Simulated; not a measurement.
# K4P4Na2In2, PBE: a self-consistent calculation at fixed positions

Program: an electronic-structure code (development build), plane waves with its own PAW datasets. The cell is a slab in vacuum. It was generated, and needn't be a real material.

## Input

Lengths are in Å, energies in eV and positions fractional. Keys for the starting density, mixing and convergence are left out.

```yaml
crystal:
  lattice:
    - [6.608154, 0.0, 0.0]
    - [-3.39924, -8.377744, 0.0]
    - [0.0, 0.0, 13.709208]
  atoms:
    - { symbol: K, position: [0.748914, 0.57, 0.064221] }
    - { symbol: K, position: [0.152275, 0.32588, 0.027962] }
    - { symbol: K, position: [0.590692, 0.161704, 0.22439] }
    - { symbol: K, position: [0.208243, 0.397257, 0.317238] }
    - { symbol: P, position: [0.47017, 0.859822, 0.420848] }
    - { symbol: P, position: [0.337432, 0.679382, 0.150027] }
    - { symbol: P, position: [0.803532, 0.555856, 0.314114] }
    - { symbol: P, position: [0.050756, 0.020335, 0.232932] }
    - { symbol: Na, position: [0.22329, 0.978987, 0.062896] }
    - { symbol: Na, position: [0.71729, 0.960802, 0.063548] }
    - { symbol: In, position: [0.670451, 0.782149, 0.276601] }
    - { symbol: In, position: [0.154202, 0.778696, 0.280557] }
kpoints:
  mp_grid: { grid: [3, 2, 1], shift: [0.0, 0.5, 0.0] }
magnetization:
  spin_polarized: false
scf:
  occupations: { method: fermi_dirac }
  lower_state_search: "off"
hamiltonian:
  pseudopotentials: { kind: paw }
  xc: pbe
basis:
  ecutwfc: 420
```

## Result

- Free energy: -23342.0615 eV per cell, -1945.1718 eV per atom (its zero depends on the PAW datasets)
- Energy extrapolated to zero smearing: -23341.9059 eV per cell
- Valence electrons: 100
- k-points at the start of the run: 3
- Spin: not polarised

Electrons near each atom are the smooth valence density's integral over a sphere (radii in Å: K 1.40, P 1.39, Na 1.40, In 1.40). The spheres may overlap, only waves up to 11 Å⁻¹ are summed, and the values aren't ionic charges.

| Atom | Electrons |
|---|---|
| K 1 | 7.82 |
| K 2 | 7.82 |
| K 3 | 7.84 |
| K 4 | 7.82 |
| P 5 | 4.12 |
| P 6 | 4.38 |
| P 7 | 4.36 |
| P 8 | 4.35 |
| Na 9 | 8.31 |
| Na 10 | 8.27 |
| In 11 | 11.52 |
| In 12 | 11.59 |

Long-wave Fourier components of the smooth valence density, as its integral over the cell times exp(-iG·r), in electrons:

| h k l | d, Å | Re | Im |
|---|---|---|---|
| 0 0 1 | 13.709 | 22.9 | -68.4 |
| 0 1 0 | 8.378 | 9.20 | 19.8 |
| 0 1 1 | 7.149 | 24.4 | -11.3 |
| 0 1 -1 | 7.149 | -12.4 | 0.42 |
| 0 0 2 | 6.855 | -15.9 | -7.38 |
| 1 -1 0 | 6.171 | 2.49 | 4.07 |
| 1 0 0 | 6.123 | -0.49 | -2.92 |
| 1 -1 1 | 5.627 | 6.87 | -0.83 |
| 1 -1 -1 | 5.627 | 5.79 | -1.84 |
| 1 0 1 | 5.591 | 2.68 | 2.68 |
| 1 0 -1 | 5.591 | 4.68 | -0.01 |
| 0 1 2 | 5.305 | -3.55 | -21.6 |
| 0 1 -2 | 5.305 | 4.40 | -3.46 |
| 1 -1 2 | 4.586 | 0.42 | 2.50 |

This state isn't known to be the ground state.
